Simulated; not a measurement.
# MnAuSb, a composed functional: a self-consistent calculation at fixed positions

Program: an electronic-structure code (development build), plane waves with its own PAW datasets. The cell matches entry 1510238 of the Crystallography Open Database, at 1.036 times its volume per atom.

## Input

Lengths are in Å, energies in eV and positions fractional. Keys for the starting density, mixing and convergence are left out.

```yaml
crystal:
  lattice:
    - [0.0, 3.224261, 3.224261]
    - [3.224261, 0.0, 3.224261]
    - [3.224261, 3.224261, 0.0]
  atoms:
    - { symbol: Mn, position: [0.5, 0.5, 0.5], spin: 4.5 }
    - { symbol: Au, position: [0.25, 0.25, 0.25] }
    - { symbol: Sb, position: [0.0, 0.0, 0.0] }
kpoints:
  mp_grid: { grid: [3, 3, 3], shift: [0, 0, 0] }
magnetization:
  spin_polarized: true
scf:
  occupations: { method: methfessel_paxton, width: 0.0163 }
  lower_state_search: full
hamiltonian:
  pseudopotentials: { kind: paw }
  xc:
    exchange: pbe
    correlation: pbe
    exx: { coeff: 0.257, omega: 0.187 }
basis:
  ecutwfc: 420
```

## Result

The hybrid ran on the mesh above. Its free energy and density were then corrected to a 5×5×5 mesh, by adding the change that a PBE run showed between the two meshes.

- Free energy: -23539.9587 eV per cell, -7846.6529 eV per atom (its zero depends on the PAW datasets)
- Valence electrons: 49
- Spin: collinear
- Total spin moment of the cell: about 5.5 μB

Electrons near each atom are the smooth valence density's integral over a sphere (radii in Å: Mn 1.40, Au 1.40, Sb 1.40). The spheres may overlap, only waves up to 11 Å⁻¹ are summed, and the values aren't ionic charges. The spin moments are the program's own, from other spheres that don't overlap.

| Atom | Electrons | Spin moment, μB |
|---|---|---|
| Mn 1 | 13.80 | 4.52 |
| Au 2 | 18.02 | 0.08 |
| Sb 3 | 13.18 | 0.06 |

Long-wave Fourier components of the smooth valence density, as its integral over the cell times exp(-iG·r), in electrons:

| h k l | d, Å | Re | Im |
|---|---|---|---|
| 0 0 1 | 3.723 | -1.08 | -13.8 |
| 0 1 0 | 3.723 | -1.08 | -13.8 |
| 1 0 0 | 3.723 | -1.08 | -13.8 |
| 1 1 1 | 3.723 | -1.08 | 13.8 |
| 0 1 1 | 3.224 | 7.69 | 0.00 |
| 1 0 1 | 3.224 | 7.69 | 0.00 |
| 1 1 0 | 3.224 | 7.69 | 0.00 |
| 0 1 -1 | 2.280 | 23.8 | 0.00 |
| 1 0 -1 | 2.280 | 23.8 | 0.00 |
| 1 2 1 | 2.280 | 23.8 | 0.00 |
| 1 -1 0 | 2.280 | 23.8 | 0.00 |
| 2 1 1 | 2.280 | 23.8 | 0.00 |
| 1 1 2 | 2.280 | 23.8 | 0.00 |
| 0 2 1 | 1.944 | -1.75 | 6.60 |

This state isn't known to be the ground state.
